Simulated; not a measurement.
# CaAuBi, PBE: a self-consistent calculation at fixed positions

Program: an electronic-structure code (development build), plane waves with its own PAW datasets. The cell is strained, with displaced atoms. It was generated, and needn't be a real material.

## Input

Lengths are in Å, energies in eV and positions fractional. Keys for the starting density, mixing and convergence are left out.

```yaml
crystal:
  lattice:
    - [-0.01018, 3.594576, 3.441418]
    - [3.433918, 0.035962, 3.395275]
    - [3.497374, 3.61189, -0.027494]
  atoms:
    - { symbol: Ca, position: [0.021446, 0.975869, 0.002269] }
    - { symbol: Au, position: [0.214451, 0.288823, 0.222891] }
    - { symbol: Bi, position: [0.511429, 0.556433, 0.425496] }
kpoints:
  mp_grid: { grid: [5, 5, 5], shift: [0.0, 0.5, 0.0] }
magnetization:
  spin_polarized: false
scf:
  occupations: { method: fermi_dirac }
  lower_state_search: "off"
hamiltonian:
  pseudopotentials: { kind: paw }
  xc: pbe
basis:
  ecutwfc: 420
```

## Result

- Free energy: -27364.6109 eV per cell, -9121.5370 eV per atom (its zero depends on the PAW datasets)
- Energy extrapolated to zero smearing: -27364.6049 eV per cell
- Valence electrons: 44
- k-points at the start of the run: 63
- Spin: not polarised

Electrons near each atom are the smooth valence density's integral over a sphere (radii in Å: Ca 1.40, Au 1.40, Bi 1.40). The spheres may overlap, only waves up to 11 Å⁻¹ are summed, and the values aren't ionic charges.

| Atom | Electrons |
|---|---|
| Ca 1 | 8.49 |
| Au 2 | 17.89 |
| Bi 3 | 12.89 |

Long-wave Fourier components of the smooth valence density, as the integral over the cell of the density times exp(-iG·r), in electrons:

| h k l | d, Å | Re | Im |
|---|---|---|---|
| 0 0 1 | 4.077 | 0.20 | -19.1 |
| 1 0 0 | 4.051 | -0.22 | -14.3 |
| 1 1 1 | 4.032 | -5.52 | 13.9 |
| 0 1 0 | 3.978 | -6.28 | -9.32 |
| 1 0 1 | 3.585 | 2.56 | -2.52 |
| 0 1 1 | 3.470 | 2.13 | 2.86 |
| 1 1 0 | 3.432 | 1.36 | -3.34 |
| 1 1 2 | 2.512 | 19.5 | 6.06 |
| 2 1 1 | 2.486 | 19.8 | 2.72 |
| 1 -1 0 | 2.474 | 18.9 | 4.73 |
| 0 1 -1 | 2.472 | 17.5 | -7.56 |
| 1 0 -1 | 2.466 | 19.4 | -3.18 |
| 1 2 1 | 2.414 | 19.3 | -2.00 |
| 1 0 2 | 2.157 | -3.50 | 2.19 |

This state isn't known to be the ground state.
